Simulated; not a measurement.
# CuO6Sm3, r2SCAN: a self-consistent calculation at fixed positions

Program: an electronic-structure code (development build), plane waves with its own PAW datasets. The cell is a known structure type with other elements put in, at an estimated volume. It was generated, and needn't be a real material.

## Input

Lengths are in Å, energies in eV and positions fractional. Keys for the starting density, mixing and convergence are left out.

```yaml
crystal:
  lattice:
    - [3.682683, 0.0, 0.0]
    - [-0.079815, 5.56327, 0.0]
    - [-1.57014, -0.136223, 6.808893]
  atoms:
    - { symbol: Cu, position: [0.0, 0.0, 0.0] }
    - { symbol: O, position: [0.13, 0.797, 0.793] }
    - { symbol: O, position: [0.87, 0.203, 0.207] }
    - { symbol: O, position: [0.162, 0.303, 0.885] }
    - { symbol: O, position: [0.838, 0.697, 0.115] }
    - { symbol: Sm, position: [0.0, 0.0, 0.5] }
    - { symbol: Sm, position: [0.3886, 0.4763, 0.2362] }
    - { symbol: Sm, position: [0.6114, 0.5237, 0.7638] }
    - { symbol: O, position: [0.484, 0.741, 0.478] }
    - { symbol: O, position: [0.516, 0.259, 0.522] }
kpoints:
  mp_grid: { grid: [5, 3, 3], shift: [0.5, 0.5, 0.5] }
magnetization:
  spin_polarized: false
scf:
  occupations: { method: fermi_dirac }
  lower_state_search: standard
hamiltonian:
  pseudopotentials: { kind: paw }
  xc: r2scan
basis:
  ecutwfc: 500
```

## Result

- Free energy: -34814.7525 eV per cell, -3481.4753 eV per atom (its zero depends on the PAW datasets)
- Energy extrapolated to zero smearing: -34814.3772 eV per cell
- Valence electrons: 103
- k-points at the start of the run: 23
- Spin: not polarised

Electrons near each atom are the smooth valence density's integral over a sphere (radii in Å: Cu 1.40, O 0.95, Sm 1.40). The spheres may overlap, only waves up to 11 Å⁻¹ are summed, and the values aren't ionic charges.

| Atom | Electrons |
|---|---|
| Cu 1 | 18.77 |
| O 2 | 5.68 |
| O 3 | 5.68 |
| O 4 | 5.64 |
| O 5 | 5.64 |
| Sm 6 | 13.70 |
| Sm 7 | 13.75 |
| Sm 8 | 13.75 |
| O 9 | 5.75 |
| O 10 | 5.75 |

Long-wave Fourier components of the smooth valence density, as its integral over the cell times exp(-iG·r), in electrons:

| h k l | d, Å | Re | Im |
|---|---|---|---|
| 0 0 1 | 6.809 | 6.77 | 0.00 |
| 0 1 0 | 5.562 | 3.71 | 0.00 |
| 0 1 -1 | 4.350 | 6.89 | 0.00 |
| 0 1 1 | 4.266 | -3.16 | 0.00 |
| 1 0 0 | 3.588 | 12.1 | 0.00 |
| 1 0 -1 | 3.517 | 20.0 | 0.00 |
| 0 0 2 | 3.404 | 8.11 | 0.00 |
| 1 -1 0 | 3.041 | 39.0 | 0.00 |
| 1 1 0 | 2.990 | 35.1 | 0.00 |
| 1 -1 -1 | 2.983 | -2.73 | 0.00 |
| 1 1 -1 | 2.962 | -8.10 | 0.00 |
| 0 1 -2 | 2.930 | 35.0 | 0.00 |
| 1 0 1 | 2.915 | 19.2 | 0.00 |
| 0 1 2 | 2.878 | 36.7 | 0.00 |

This state isn't known to be the ground state.
